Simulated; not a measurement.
# Sn4Y2, HSE06: a self-consistent calculation at fixed positions

Program: an electronic-structure code (development build), plane waves with its own PAW datasets. The cell is a known structure type with other elements put in, at an estimated volume. It was generated, and needn't be a real material.

## Input

Lengths are in Å, energies in eV and positions fractional. Keys for the starting density, mixing and convergence are left out.

```yaml
crystal:
  lattice:
    - [4.399472, 0.0, 0.0]
    - [2.199736, -8.409566, 0.0]
    - [0.0, 0.0, -4.316668]
  atoms:
    - { symbol: Sn, position: [0.4401, 0.1198, 0.75] }
    - { symbol: Sn, position: [0.5599, 0.8802, 0.25] }
    - { symbol: Sn, position: [0.7492, 0.5016, 0.75] }
    - { symbol: Sn, position: [0.2508, 0.4984, 0.25] }
    - { symbol: "Y", position: [0.1034, 0.7932, 0.75] }
    - { symbol: "Y", position: [0.8966, 0.2068, 0.25] }
kpoints:
  mp_grid: { grid: [3, 1, 3], shift: [0, 0, 0] }
magnetization:
  spin_polarized: false
scf:
  occupations: { method: fermi_dirac }
hamiltonian:
  pseudopotentials: { kind: paw }
  xc: hse06
basis:
  ecutwfc: 420
```

## Result

The hybrid ran on the mesh above. Its free energy and density were then corrected to a 4×2×4 mesh, by adding the change that a PBE run showed between the two meshes.

- Free energy: -31819.5350 eV per cell, -5303.2558 eV per atom (its zero depends on the PAW datasets)
- Valence electrons: 78
- k-points at the start of the run: 4
- Spin: not polarised

Electrons near each atom are the smooth valence density's integral over a sphere (radii in Å: Sn 1.40, Y 1.40). The spheres may overlap, only waves up to 11 Å⁻¹ are summed, and the values aren't ionic charges.

| Atom | Electrons |
|---|---|
| Sn 1 | 12.32 |
| Sn 2 | 12.32 |
| Sn 3 | 12.23 |
| Sn 4 | 12.23 |
| Y 5 | 8.82 |
| Y 6 | 8.82 |

Long-wave Fourier components of the smooth valence density, as its integral over the cell times exp(-iG·r), in electrons:

| h k l | d, Å | Re | Im |
|---|---|---|---|
| 0 1 0 | 8.410 | -1.73 | 0.00 |
| 1 0 0 | 4.256 | -7.98 | 0.00 |
| 1 1 0 | 4.256 | -7.95 | 0.00 |
| 0 2 0 | 4.205 | 9.66 | 0.00 |
| 0 1 1 | 3.840 | 0.48 | 0.00 |
| 0 1 -1 | 3.840 | -0.48 | 0.00 |
| 1 2 0 | 3.461 | -12.0 | 0.00 |
| 1 -1 0 | 3.461 | -12.0 | 0.00 |
| 1 0 1 | 3.031 | -4.11 | 0.00 |
| 1 0 -1 | 3.031 | 4.11 | 0.00 |
| 1 1 1 | 3.031 | 4.10 | 0.00 |
| 1 1 -1 | 3.031 | -4.10 | 0.00 |
| 0 2 1 | 3.012 | 11.3 | 0.00 |
| 0 2 -1 | 3.012 | -11.3 | 0.00 |

This state isn't known to be the ground state.
